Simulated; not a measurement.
# BaGaHSnSrGe2Cd2, a composed functional: a self-consistent calculation at fixed positions

Program: an electronic-structure code (development build), plane waves with its own PAW datasets. The cell is a stack of two films. It was generated, and needn't be a real material.

## Input

Lengths are in Å, energies in eV and positions fractional. Keys for the starting density, mixing and convergence are left out.

```yaml
crystal:
  lattice:
    - [4.517944, 0.143562, -0.098452]
    - [-0.155196, -4.885484, 0.031905]
    - [-0.214609, -0.064333, 9.606682]
  atoms:
    - { symbol: Ba, position: [0.151938, 0.302218, 0.216249] }
    - { symbol: Ga, position: [0.65359, 0.85403, 0.367402] }
    - { symbol: H, position: [0.643192, 0.173569, 0.361836] }
    - { symbol: Sn, position: [0.635262, 0.733421, 0.075773] }
    - { symbol: Sr, position: [0.389425, 0.17886, 0.938873] }
    - { symbol: Ge, position: [0.372373, 0.235281, 0.51793] }
    - { symbol: Ge, position: [0.88814, 0.699649, 0.82295] }
    - { symbol: Cd, position: [0.342605, 0.732698, 0.649494] }
    - { symbol: Cd, position: [0.858519, 0.195617, 0.652836] }
kpoints:
  mp_grid: { grid: [4, 4, 2], shift: [0.0, 0.5, 0.5] }
magnetization:
  spin_polarized: false
scf:
  occupations: { method: cold, width: 0.1262 }
  lower_state_search: "off"
hamiltonian:
  pseudopotentials: { kind: paw }
  xc: { exchange: pbe, correlation: pbe }
basis:
  ecutwfc: 420
```

## Result

- Free energy: -44414.6006 eV per cell, -4934.9556 eV per atom (its zero depends on the PAW datasets)
- Energy extrapolated to zero smearing: -44414.5977 eV per cell
- Valence electrons: 116
- k-points at the start of the run: 16
- Spin: not polarised

Electrons near each atom are the smooth valence density's integral over a sphere (radii in Å: Ba 1.40, Ga 1.40, H 0.66, Sn 1.40, Sr 1.40, Ge 1.40, Cd 1.40). The spheres may overlap, only waves up to 11 Å⁻¹ are summed, and the values aren't ionic charges.

| Atom | Electrons |
|---|---|
| Ba 1 | 7.48 |
| Ga 2 | 12.00 |
| H 3 | 0.70 |
| Sn 4 | 12.40 |
| Sr 5 | 8.18 |
| Ge 6 | 12.99 |
| Ge 7 | 12.82 |
| Cd 8 | 18.77 |
| Cd 9 | 18.84 |

Long-wave Fourier components of the smooth valence density, as its integral over the cell times exp(-iG·r), in electrons:

| h k l | d, Å | Re | Im |
|---|---|---|---|
| 0 0 1 | 9.599 | -16.6 | 23.4 |
| 0 1 0 | 4.878 | 8.16 | 7.10 |
| 0 0 2 | 4.800 | -1.93 | -20.0 |
| 1 0 0 | 4.508 | -13.4 | 6.77 |
| 0 1 1 | 4.368 | -9.63 | 11.2 |
| 0 1 -1 | 4.329 | -6.52 | 14.8 |
| 1 0 -1 | 4.150 | 2.80 | -3.04 |
| 1 0 1 | 4.014 | 8.10 | 19.0 |
| 0 1 2 | 3.440 | -3.79 | -7.62 |
| 1 -1 0 | 3.420 | 5.27 | 16.8 |
| 0 1 -2 | 3.402 | 10.6 | -14.1 |
| 1 0 -2 | 3.360 | -10.5 | -9.85 |
| 1 -1 -1 | 3.264 | 6.37 | 3.29 |
| 1 0 2 | 3.217 | -29.4 | -5.65 |

This state isn't known to be the ground state.
